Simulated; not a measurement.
# Dy4N4, a composed functional: a self-consistent calculation at fixed positions

Program: an electronic-structure code (development build), plane waves with its own PAW datasets. The cell is a slab in vacuum. It was generated, and needn't be a real material.

## Input

Lengths are in Å, energies in eV and positions fractional. Keys for the starting density, mixing and convergence are left out.

```yaml
crystal:
  lattice:
    - [6.115866, 0.0, 0.0]
    - [-1.095295, -3.258387, 0.0]
    - [0.0, 0.0, 21.88221098]
  atoms:
    - { symbol: Dy, position: [0.137077, 0.964551, 0.38844338] }
    - { symbol: Dy, position: [0.550959, 0.621886, 0.44453377] }
    - { symbol: Dy, position: [0.033461, 0.453388, 0.51861269] }
    - { symbol: Dy, position: [0.485553, 0.174869, 0.58844132] }
    - { symbol: "N", position: [0.81427, 0.283444, 0.42568587] }
    - { symbol: "N", position: [0.297808, 0.06335, 0.49138612] }
    - { symbol: "N", position: [0.784819, 0.782338, 0.55748352] }
    - { symbol: "N", position: [0.23086, 0.521868, 0.61155662] }
kpoints:
  mp_grid: { grid: [3, 6, 1], shift: [0.5, 0.0, 0.0] }
magnetization:
  spin_polarized: false
scf:
  occupations: { method: fermi_dirac }
  lower_state_search: "off"
hamiltonian:
  pseudopotentials: { kind: paw }
  xc: { exchange: { rpbe: 0.6, slater: 0.4 }, correlation: lda }
efield:
  axis: 3
  dipole_correction: true
  amplitude: 0.019
basis:
  ecutwfc: 420
```

## Result

- Free energy: -43818.5878 eV per cell, -5477.3235 eV per atom (its zero depends on the PAW datasets)
- Energy extrapolated to zero smearing: -43817.2760 eV per cell
- Valence electrons: 100
- k-points at the start of the run: 10
- Spin: not polarised

Electrons near each atom are the smooth valence density's integral over a sphere (radii in Å: Dy 1.40, N 1.02). The spheres may overlap, only waves up to 11 Å⁻¹ are summed, and the values aren't ionic charges.

| Atom | Electrons |
|---|---|
| Dy 1 | 17.98 |
| Dy 2 | 18.08 |
| Dy 3 | 18.10 |
| Dy 4 | 17.99 |
| N 5 | 4.72 |
| N 6 | 4.85 |
| N 7 | 4.64 |
| N 8 | 4.58 |

Long-wave Fourier components of the smooth valence density, as its integral over the cell times exp(-iG·r), in electrons:

| h k l | d, Å | Re | Im |
|---|---|---|---|
| 0 0 1 | 21.882 | -88.0 | -4.26 |
| 0 0 2 | 10.941 | 57.3 | 5.92 |
| 0 0 3 | 7.294 | -20.6 | -4.26 |
| 1 0 0 | 5.797 | -3.29 | -13.0 |
| 1 0 1 | 5.604 | 0.79 | 1.12 |
| 1 0 -1 | 5.604 | 4.97 | 18.0 |
| 0 0 4 | 5.471 | -8.72 | 0.62 |
| 1 0 2 | 5.122 | 1.13 | 10.1 |
| 1 0 -2 | 5.122 | -3.65 | -12.9 |
| 1 0 3 | 4.538 | -2.63 | -12.9 |
| 1 0 -3 | 4.538 | -2.09 | 0.13 |
| 0 0 5 | 4.376 | 22.8 | 2.68 |
| 1 0 4 | 3.979 | 4.86 | 3.89 |
| 1 0 -4 | 3.979 | 11.6 | 14.0 |

This state isn't known to be the ground state.
